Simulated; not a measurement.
# DyMg, PBE +U with spin-orbit coupling: a self-consistent calculation at fixed positions

Program: an electronic-structure code (development build), plane waves with its own PAW datasets. The cell is a known structure type with other elements put in, then strained and with its atoms displaced. It was generated, and needn't be a real material.

## Input

Lengths are in Å, energies in eV and positions fractional. Keys for the starting density, mixing and convergence are left out.

```yaml
crystal:
  lattice:
    - [3.558668, -0.00015, -0.002283]
    - [-0.00015, 3.558843, 0.01062]
    - [-0.002283, 0.01062, 3.588493]
  atoms:
    - { symbol: Dy, position: [0.025589, 0.99068, 0.103919] }
    - { symbol: Mg, position: [0.5014, 0.483887, 0.513089] }
kpoints:
  mp_grid: { grid: [5, 5, 5], shift: [0.0, 0.5, 0.5] }
magnetization:
  noncollinear: true
  spin_orbit: true
scf:
  occupations: { method: fermi_dirac, width: 0.1096 }
hamiltonian:
  pseudopotentials: { kind: paw_fr }
  xc: pbe
  hubbard:
    projectors: all-electron-ortho-atomic
    sites: [{ species: Dy, l: f, u: 6.23, j: 0.56 }]
basis:
  ecutwfc: 420
```

## Result

- Free energy: -12537.4450 eV per cell, -6268.7225 eV per atom (its zero depends on the PAW datasets)
- Energy extrapolated to zero smearing: -12537.4117 eV per cell
- Valence electrons: 30
- k-points at the start of the run: 63
- Spin: spinor wavefunctions, with every site's spin moment under 0.01 μB

Electrons near each atom are the smooth valence density's integral over a sphere (radii in Å: Dy 1.40, Mg 1.40). The spheres may overlap, only waves up to 11 Å⁻¹ are summed, and the values aren't ionic charges.

| Atom | Electrons |
|---|---|
| Dy 1 | 18.08 |
| Mg 2 | 9.16 |

Eigenvalues of the Hubbard occupation matrices (spin and orbital together):

- Dy 1 4f: 0.00 0.00 0.00 0.00 0.96 0.96 0.98 0.98 1.00 1.00 1.00 1.00 1.00 1.00

Long-wave Fourier components of the smooth valence density, as the integral over the cell of the density times exp(-iG·r), in electrons:

| h k l | d, Å | Re | Im |
|---|---|---|---|
| 0 0 1 | 3.588 | 3.64 | -8.02 |
| 0 1 0 | 3.559 | 6.51 | 0.05 |
| 1 0 0 | 3.559 | 6.32 | -2.20 |
| 0 1 1 | 2.534 | 15.8 | -6.13 |
| 1 0 -1 | 2.528 | 16.3 | 5.75 |
| 1 0 1 | 2.525 | 14.1 | -8.68 |
| 0 1 -1 | 2.519 | 14.8 | 8.44 |
| 1 -1 0 | 2.517 | 17.3 | -3.13 |
| 1 1 0 | 2.516 | 17.5 | -0.53 |
| 1 -1 -1 | 2.065 | 2.49 | 4.01 |
| 1 1 1 | 2.063 | 0.84 | -6.33 |
| 1 1 -1 | 2.057 | 2.04 | 3.76 |
| 1 -1 1 | 2.055 | 0.15 | -5.86 |
| 0 0 2 | 1.794 | 7.25 | -8.17 |

A later search on this cell and these settings reached a state 1689 meV per atom lower, so the state above isn't the ground state. An open f shell has many self-consistent states, and a run often ends in a higher one.
